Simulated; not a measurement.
# Ag2, PBE: a self-consistent calculation at fixed positions

Program: an electronic-structure code (development build), plane waves with its own PAW datasets. The system is an isolated atom, molecule or cluster in a periodic box.

## Input

Lengths are in Å, energies in eV and positions fractional. Keys for the starting density, mixing and convergence are left out.

```yaml
crystal:
  lattice:
    - [6.64442, 0.0, 0.0]
    - [0.0, 11.3942, 0.0]
    - [0.0, 0.0, 9.590691]
  atoms:
    - { symbol: Ag, position: [0.893062, 0.132635, 0.582714] }
    - { symbol: Ag, position: [0.705675, 0.953849, 0.295168] }
kpoints:
  mp_grid: { grid: [1, 1, 1], shift: [0.0, 0.0, 0.0] }
magnetization:
  spin_polarized: false
scf:
  occupations: { method: fermi_dirac }
  lower_state_search: "off"
hamiltonian:
  pseudopotentials: { kind: paw }
  xc: pbe
basis:
  ecutwfc: 420
```

## Result

- Free energy: -15176.9490 eV per cell, -7588.4745 eV per atom (its zero depends on the PAW datasets)
- Energy extrapolated to zero smearing: -15176.9433 eV per cell
- Valence electrons: 38
- k-points at the start of the run: 1
- Spin: not polarised

Electrons near each atom are the smooth valence density's integral over a sphere (radii in Å: Ag 1.40). The spheres may overlap, only waves up to 11 Å⁻¹ are summed, and the values aren't ionic charges.

| Atom | Electrons |
|---|---|
| Ag 1 | 17.76 |
| Ag 2 | 17.76 |

Long-wave Fourier components of the smooth valence density, as its integral over the cell times exp(-iG·r), in electrons:

| h k l | d, Å | Re | Im |
|---|---|---|---|
| 0 1 0 | 11.394 | 30.0 | -8.36 |
| 0 0 1 | 9.591 | -20.9 | -8.45 |
| 0 1 1 | 7.337 | -3.90 | -0.44 |
| 0 1 -1 | 7.337 | -26.2 | 20.2 |
| 1 0 0 | 6.644 | 8.77 | 27.4 |
| 1 1 0 | 5.740 | 7.57 | 11.5 |
| 1 -1 0 | 5.740 | 1.29 | 33.5 |
| 0 2 0 | 5.697 | 12.5 | -7.55 |
| 1 0 1 | 5.462 | 0.20 | -2.74 |
| 1 0 -1 | 5.462 | -20.1 | -24.2 |
| 1 1 1 | 4.925 | 2.91 | 14.5 |
| 1 1 -1 | 4.925 | -25.6 | -17.7 |
| 1 -1 1 | 4.925 | 6.52 | -18.1 |
| 1 -1 -1 | 4.925 | -8.45 | -18.8 |

This state isn't known to be the ground state.
